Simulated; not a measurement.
# Cl3CsPb, a composed functional: a self-consistent calculation at fixed positions

Program: an electronic-structure code (development build), plane waves with its own PAW datasets. The cell matches entry 1530110 of the Crystallography Open Database, at 1.012 times its volume per atom.

## Input

Lengths are in Å, energies in eV and positions fractional. Keys for the starting density, mixing and convergence are left out.

```yaml
crystal:
  lattice:
    - [5.628315, 0.0, 0.0]
    - [0.0, 5.628315, 0.0]
    - [0.0, 0.0, 5.628315]
  atoms:
    - { symbol: Cl, position: [0.0, 0.5, 0.5] }
    - { symbol: Cl, position: [0.5, 0.0, 0.5] }
    - { symbol: Cl, position: [0.5, 0.5, 0.0] }
    - { symbol: Cs, position: [0.0, 0.0, 0.0] }
    - { symbol: Pb, position: [0.5, 0.5, 0.5] }
kpoints:
  mp_grid: { grid: [2, 2, 2], shift: [0, 0, 0] }
magnetization:
  spin_polarized: false
scf:
  occupations: { method: cold, width: 0.1451 }
hamiltonian:
  pseudopotentials: { kind: paw }
  xc:
    exchange: hjs_pbesol
    correlation: pbesol
    exx: { coeff: 0.35, omega: 0.252 }
basis:
  ecutwfc: 420
```

## Result

The hybrid ran on the mesh above. Its free energy and density were then corrected to a 3×3×3 mesh, by adding the change that a PBEsol run showed between the two meshes.

- Free energy: -20654.9016 eV per cell, -4130.9803 eV per atom (its zero depends on the PAW datasets)
- Valence electrons: 44
- k-points at the start of the run: 4
- Spin: not polarised

Electrons near each atom are the smooth valence density's integral over a sphere (radii in Å: Cl 1.28, Cs 1.40, Pb 1.40). The spheres may overlap, only waves up to 11 Å⁻¹ are summed, and the values aren't ionic charges.

| Atom | Electrons |
|---|---|
| Cl 1 | 6.22 |
| Cl 2 | 6.22 |
| Cl 3 | 6.22 |
| Cs 4 | 6.67 |
| Pb 5 | 11.81 |

Long-wave Fourier components of the smooth valence density, as its integral over the cell times exp(-iG·r), in electrons:

| h k l | d, Å | Re | Im |
|---|---|---|---|
| 0 0 1 | 5.628 | -10.8 | 0.00 |
| 0 1 0 | 5.628 | -10.8 | 0.00 |
| 1 0 0 | 5.628 | -10.8 | 0.00 |
| 0 1 1 | 3.980 | 9.12 | 0.00 |
| 0 1 -1 | 3.980 | 9.12 | 0.00 |
| 1 0 1 | 3.980 | 9.12 | 0.00 |
| 1 0 -1 | 3.980 | 9.12 | 0.00 |
| 1 1 0 | 3.980 | 9.12 | 0.00 |
| 1 -1 0 | 3.980 | 9.12 | 0.00 |
| 1 1 1 | 3.249 | 7.26 | 0.00 |
| 1 1 -1 | 3.249 | 7.26 | 0.00 |
| 1 -1 1 | 3.249 | 7.26 | 0.00 |
| 1 -1 -1 | 3.249 | 7.26 | 0.00 |
| 0 0 2 | 2.814 | 19.2 | 0.00 |

This state isn't known to be the ground state.
